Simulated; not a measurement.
# Zn4W8, r2SCAN with spin-orbit coupling: a self-consistent calculation at fixed positions

Program: an electronic-structure code (development build), plane waves with its own PAW datasets. The cell is a known structure type with other elements put in, at an estimated volume. It was generated, and needn't be a real material.

## Input

Lengths are in Å, energies in eV and positions fractional. Keys for the starting density, mixing and convergence are left out.

```yaml
crystal:
  lattice:
    - [6.322156, 0.0, 0.0]
    - [0.0, 3.814941, 0.0]
    - [0.0, 0.0, 7.237183]
  atoms:
    - { symbol: Zn, position: [0.26043, 0.25, 0.39014] }
    - { symbol: Zn, position: [0.23957, 0.75, 0.89014] }
    - { symbol: Zn, position: [0.76043, 0.25, 0.10986] }
    - { symbol: Zn, position: [0.73957, 0.75, 0.60986] }
    - { symbol: W, position: [0.138, 0.25, 0.072] }
    - { symbol: W, position: [0.362, 0.75, 0.572] }
    - { symbol: W, position: [0.638, 0.25, 0.428] }
    - { symbol: W, position: [0.862, 0.75, 0.928] }
    - { symbol: W, position: [0.029, 0.25, 0.672] }
    - { symbol: W, position: [0.471, 0.75, 0.172] }
    - { symbol: W, position: [0.529, 0.25, 0.828] }
    - { symbol: W, position: [0.971, 0.75, 0.328] }
kpoints:
  mp_grid: { grid: [3, 5, 3], shift: [0.5, 0.5, 0.0] }
magnetization:
  noncollinear: true
  spin_orbit: true
scf:
  occupations: { method: methfessel_paxton, width: 0.1805 }
hamiltonian:
  pseudopotentials: { kind: paw_fr }
  xc: r2scan
basis:
  ecutwfc: 500
```

## Result

- Free energy: -96268.7231 eV per cell, -8022.3936 eV per atom (its zero depends on the PAW datasets)
- Energy extrapolated to zero smearing: -96268.7233 eV per cell
- Valence electrons: 160
- k-points at the start of the run: 12
- Spin: spinor wavefunctions, with every site's spin moment under 0.01 μB

Electrons near each atom are the smooth valence density's integral over a sphere (radii in Å: Zn 1.40, W 1.40). The spheres may overlap, only waves up to 11 Å⁻¹ are summed, and the values aren't ionic charges.

| Atom | Electrons |
|---|---|
| Zn 1 | 12.51 |
| Zn 2 | 12.51 |
| Zn 3 | 12.51 |
| Zn 4 | 12.51 |
| W 5 | 12.78 |
| W 6 | 12.78 |
| W 7 | 12.78 |
| W 8 | 12.78 |
| W 9 | 12.39 |
| W 10 | 12.39 |
| W 11 | 12.39 |
| W 12 | 12.39 |

Long-wave Fourier components of the smooth valence density, as its integral over the cell times exp(-iG·r), in electrons:

| h k l | d, Å | Re | Im |
|---|---|---|---|
| 1 0 1 | 4.761 | 7.21 | 0.00 |
| 1 0 -1 | 4.761 | 7.21 | 0.00 |
| 0 0 2 | 3.619 | 9.32 | 0.00 |
| 0 1 1 | 3.375 | -8.18 | 0.00 |
| 0 1 -1 | 3.375 | 8.18 | 0.00 |
| 2 0 0 | 3.161 | -10.5 | 0.00 |
| 1 0 2 | 3.140 | 10.8 | 0.00 |
| 1 0 -2 | 3.140 | -10.8 | 0.00 |
| 1 1 1 | 2.977 | 8.35 | 0.00 |
| 1 1 -1 | 2.977 | 8.35 | 0.00 |
| 1 -1 1 | 2.977 | -8.35 | 0.00 |
| 1 -1 -1 | 2.977 | -8.35 | 0.00 |
| 2 0 1 | 2.897 | -0.58 | 0.00 |
| 2 0 -1 | 2.897 | 0.58 | 0.00 |

This state isn't known to be the ground state.
